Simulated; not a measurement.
# CaMg2Bi2, r2SCAN: a self-consistent calculation at fixed positions

Program: an electronic-structure code (development build), plane waves with its own PAW datasets. The cell is a known structure type with other elements put in, at an estimated volume. It was generated, and needn't be a real material.

## Input

Lengths are in Å, energies in eV and positions fractional. Keys for the starting density, mixing and convergence are left out.

```yaml
crystal:
  lattice:
    - [4.708183, 0.0, 0.0]
    - [-2.354091, 4.077407, 0.0]
    - [0.0, 0.0, 7.658374]
  atoms:
    - { symbol: Ca, position: [0.0, 0.0, 0.0] }
    - { symbol: Mg, position: [0.3333, 0.6667, 0.6315] }
    - { symbol: Mg, position: [0.6667, 0.3333, 0.3685] }
    - { symbol: Bi, position: [0.3333, 0.6667, 0.246] }
    - { symbol: Bi, position: [0.6667, 0.3333, 0.754] }
kpoints:
  mp_grid: { grid: [5, 5, 3], shift: [0.0, 0.0, 0.0] }
magnetization:
  spin_polarized: false
scf:
  occupations: { method: fermi_dirac }
  lower_state_search: "off"
hamiltonian:
  pseudopotentials: { kind: paw }
  xc: r2scan
basis:
  ecutwfc: 500
```

## Result

- Free energy: -30500.0711 eV per cell, -6100.0142 eV per atom (its zero depends on the PAW datasets)
- Energy extrapolated to zero smearing: -30500.0709 eV per cell
- Valence electrons: 60
- k-points at the start of the run: 24
- Spin: not polarised

Electrons near each atom are the smooth valence density's integral over a sphere (radii in Å: Ca 1.40, Mg 1.40, Bi 1.40). The spheres may overlap, only waves up to 11 Å⁻¹ are summed, and the values aren't ionic charges.

| Atom | Electrons |
|---|---|
| Ca 1 | 8.34 |
| Mg 2 | 8.87 |
| Mg 3 | 8.87 |
| Bi 4 | 13.11 |
| Bi 5 | 13.11 |

Long-wave Fourier components of the smooth valence density, as its integral over the cell times exp(-iG·r), in electrons:

| h k l | d, Å | Re | Im |
|---|---|---|---|
| 0 0 1 | 7.658 | -3.04 | 0.00 |
| 0 1 0 | 4.077 | -11.5 | 0.00 |
| 1 0 0 | 4.077 | -11.5 | 0.00 |
| 1 -1 0 | 4.077 | -11.6 | 0.00 |
| 0 0 2 | 3.829 | -14.6 | 0.00 |
| 1 0 1 | 3.599 | 4.46 | 0.00 |
| 1 0 -1 | 3.599 | 18.1 | 0.00 |
| 0 1 1 | 3.599 | 18.1 | 0.00 |
| 0 1 -1 | 3.599 | 4.46 | 0.00 |
| 1 -1 1 | 3.599 | 18.1 | 0.00 |
| 1 -1 -1 | 3.599 | 4.47 | 0.00 |
| 1 0 2 | 2.791 | 0.62 | 0.00 |
| 1 0 -2 | 2.791 | 25.5 | 0.00 |
| 0 1 2 | 2.791 | 25.5 | 0.00 |

This state isn't known to be the ground state.
